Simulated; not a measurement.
# I4, revPBE: a self-consistent calculation at fixed positions

Program: an electronic-structure code (development build), plane waves with its own PAW datasets. The cell is a known structure type with other elements put in, at an estimated volume, with no exact symmetry. It was generated, and needn't be a real material.

## Input

Lengths are in Å, energies in eV and positions fractional. Keys for the starting density, mixing and convergence are left out.

```yaml
crystal:
  lattice:
    - [3.67113458, 2.34696486, 0.0116543]
    - [3.68970419, -2.37529996, 0.00770997]
    - [-0.02651119, -0.00824007, -10.28738794]
  atoms:
    - { symbol: I, position: [0.179715, 0.862236, 0.846039] }
    - { symbol: I, position: [0.275459, 0.660157, 0.373178] }
    - { symbol: I, position: [0.779225, 0.231638, 0.143343] }
    - { symbol: I, position: [0.655278, 0.3435, 0.606045] }
kpoints:
  mp_grid: { grid: [5, 5, 2], shift: [0.0, 0.5, 0.5] }
magnetization:
  spin_polarized: false
scf:
  occupations: { method: fermi_dirac }
  lower_state_search: "off"
hamiltonian:
  pseudopotentials: { kind: paw }
  xc: revpbe
basis:
  ecutwfc: 420
```

## Result

- Free energy: -30076.8240 eV per cell, -7519.2060 eV per atom (its zero depends on the PAW datasets)
- Energy extrapolated to zero smearing: -30076.7841 eV per cell
- Valence electrons: 68
- k-points at the start of the run: 25
- Spin: not polarised

Electrons near each atom are the smooth valence density's integral over a sphere (radii in Å: I 1.40). The spheres may overlap, only waves up to 11 Å⁻¹ are summed, and the values aren't ionic charges.

| Atom | Electrons |
|---|---|
| I 1 | 14.92 |
| I 2 | 14.92 |
| I 3 | 14.92 |
| I 4 | 14.93 |

Long-wave Fourier components of the smooth valence density, as its integral over the cell times exp(-iG·r), in electrons:

| h k l | d, Å | Re | Im |
|---|---|---|---|
| 0 0 1 | 10.287 | -4.71 | -0.91 |
| 0 0 2 | 5.144 | -5.16 | -0.16 |
| 0 1 0 | 3.989 | -3.96 | -2.72 |
| 1 0 0 | 3.961 | -1.33 | -0.98 |
| 0 1 -1 | 3.721 | 18.2 | -7.11 |
| 0 1 1 | 3.717 | 11.2 | 4.29 |
| 1 0 -1 | 3.701 | 7.09 | 1.87 |
| 1 0 1 | 3.691 | 14.2 | 1.32 |
| 1 1 0 | 3.680 | 45.1 | 0.83 |
| 1 1 -1 | 3.471 | -7.77 | -4.95 |
| 1 1 1 | 3.459 | 1.95 | -5.53 |
| 0 0 3 | 3.429 | -8.28 | 0.45 |
| 0 1 -2 | 3.154 | 31.0 | -7.95 |
| 0 1 2 | 3.150 | -38.9 | 2.52 |

This state isn't known to be the ground state.
